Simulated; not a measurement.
# EuRh2P2, r2SCAN: a self-consistent calculation at fixed positions

Program: an electronic-structure code (development build), plane waves with its own PAW datasets. The cell is a known structure type with other elements put in, then strained and with its atoms displaced. It was generated, and needn't be a real material.

## Input

Lengths are in Å, energies in eV and positions fractional. Keys for the starting density, mixing and convergence are left out.

```yaml
crystal:
  lattice:
    - [0.006103, 3.861589, -0.031759]
    - [3.870217, 0.006103, 0.025005]
    - [1.896359, 1.986938, -6.480732]
  atoms:
    - { symbol: Eu, position: [0.91013, 0.948344, 0.048905], spin: 7.0 }
    - { symbol: Rh, position: [0.693824, 0.32249, 0.464786], spin: 1.0 }
    - { symbol: Rh, position: [0.266843, 0.713859, 0.480587], spin: 1.0 }
    - { symbol: P, position: [0.430598, 0.326291, 0.258269] }
    - { symbol: P, position: [0.669807, 0.58701, 0.734515] }
kpoints:
  mp_grid: { grid: [5, 5, 3], shift: [0.0, 0.5, 0.5] }
magnetization:
  spin_polarized: true
scf:
  occupations: { method: fermi_dirac, width: 0.093 }
hamiltonian:
  pseudopotentials: { kind: paw }
  xc: r2scan
basis:
  ecutwfc: 500
```

## Result

- Free energy: -23130.6680 eV per cell, -4626.1336 eV per atom (its zero depends on the PAW datasets)
- Energy extrapolated to zero smearing: -23130.6146 eV per cell
- Valence electrons: 61
- k-points at the start of the run: 38
- Spin: collinear
- Total spin moment of the cell: about 7.0 μB

Electrons near each atom are the smooth valence density's integral over a sphere (radii in Å: Eu 1.40, Rh 1.40, P 1.39). The spheres may overlap, only waves up to 11 Å⁻¹ are summed, and the values aren't ionic charges. The spin moments are the program's own, from other spheres that don't overlap.

| Atom | Electrons | Spin moment, μB |
|---|---|---|
| Eu 1 | 14.84 | 6.67 |
| Rh 2 | 16.92 | 0.03 |
| Rh 3 | 16.62 | 0.06 |
| P 4 | 5.47 | -0.01 |
| P 5 | 4.52 | -0.02 |

Long-wave Fourier components of the smooth valence density, as the integral over the cell of the density times exp(-iG·r), in electrons:

| h k l | d, Å | Re | Im |
|---|---|---|---|
| 0 0 1 | 6.476 | -16.7 | -9.67 |
| 0 1 0 | 3.721 | -0.89 | 3.64 |
| 1 0 1 | 3.717 | 14.6 | 5.90 |
| 0 1 1 | 3.695 | 15.2 | -0.39 |
| 1 0 0 | 3.684 | 0.38 | 6.62 |
| 0 0 2 | 3.238 | 25.5 | 1.47 |
| 1 0 2 | 2.902 | 5.91 | -4.24 |
| 0 1 -1 | 2.901 | 17.7 | 3.90 |
| 0 1 2 | 2.863 | 6.38 | -3.07 |
| 1 0 -1 | 2.855 | 11.7 | 6.18 |
| 1 1 1 | 2.738 | -9.09 | 1.25 |
| 1 -1 0 | 2.729 | -5.12 | -3.46 |
| 1 -1 1 | 2.534 | 21.5 | 5.57 |
| 1 1 2 | 2.524 | 24.6 | 8.54 |

This state isn't known to be the ground state.
